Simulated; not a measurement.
# Ni2Si2Tm, r2SCAN: a self-consistent calculation at fixed positions

Program: an electronic-structure code (development build), plane waves with its own PAW datasets. The cell is a crystal's, with a point defect. It was generated, and needn't be a real material.

## Input

Lengths are in Å, energies in eV and positions fractional. Keys for the starting density, mixing and convergence are left out.

```yaml
crystal:
  lattice:
    - [0.041695, 3.942992, -0.042856]
    - [3.941642, 0.041695, 0.078969]
    - [1.89567, 2.044441, -4.737139]
  atoms:
    - { symbol: Ni, position: [0.734084, 0.234883, 0.525899] }
    - { symbol: Si, position: [0.258899, 0.758574, 0.481291] }
    - { symbol: Si, position: [0.380545, 0.392582, 0.234369] }
    - { symbol: Ni, position: [0.59933, 0.618274, 0.765785] }
    - { symbol: Tm, position: [0.985958, 0.005947, 0.9873] }
kpoints:
  mp_grid: { grid: [5, 5, 4], shift: [0.0, 0.0, 0.0] }
magnetization:
  spin_polarized: false
scf:
  occupations: { method: methfessel_paxton, width: 0.0166 }
  lower_state_search: standard
hamiltonian:
  pseudopotentials: { kind: paw }
  xc: r2scan
basis:
  ecutwfc: 500
```

## Result

- Free energy: -25892.7733 eV per cell, -5178.5547 eV per atom (its zero depends on the PAW datasets)
- Energy extrapolated to zero smearing: -25892.7733 eV per cell
- Valence electrons: 67
- k-points at the start of the run: 51
- Spin: not polarised

Electrons near each atom are the smooth valence density's integral over a sphere (radii in Å: Ni 1.38, Si 1.40, Tm 1.40). The spheres may overlap, only waves up to 11 Å⁻¹ are summed, and the values aren't ionic charges.

| Atom | Electrons |
|---|---|
| Ni 1 | 17.91 |
| Si 2 | 3.70 |
| Si 3 | 3.88 |
| Ni 4 | 18.12 |
| Tm 5 | 20.92 |

Long-wave Fourier components of the smooth valence density, as the integral over the cell of the density times exp(-iG·r), in electrons:

| h k l | d, Å | Re | Im |
|---|---|---|---|
| 0 0 1 | 4.751 | 2.92 | 17.4 |
| 0 1 0 | 3.692 | 6.68 | -4.76 |
| 1 0 1 | 3.670 | 5.05 | -20.2 |
| 1 0 0 | 3.612 | 2.46 | 22.1 |
| 0 1 1 | 3.587 | 6.23 | 5.18 |
| 1 1 1 | 2.817 | 14.9 | 2.88 |
| 1 -1 0 | 2.756 | 14.7 | 3.47 |
| 0 1 -1 | 2.519 | 18.5 | 19.2 |
| 1 0 2 | 2.497 | 25.1 | 6.32 |
| 1 0 -1 | 2.442 | 23.3 | -1.01 |
| 1 1 0 | 2.437 | 28.6 | -8.41 |
| 1 -1 1 | 2.431 | 25.7 | 12.6 |
| 0 1 2 | 2.421 | 18.1 | -19.1 |
| 1 1 2 | 2.409 | 25.7 | 12.9 |

This state isn't known to be the ground state. Spin polarisation was switched off, and a magnetic state may lie much lower.
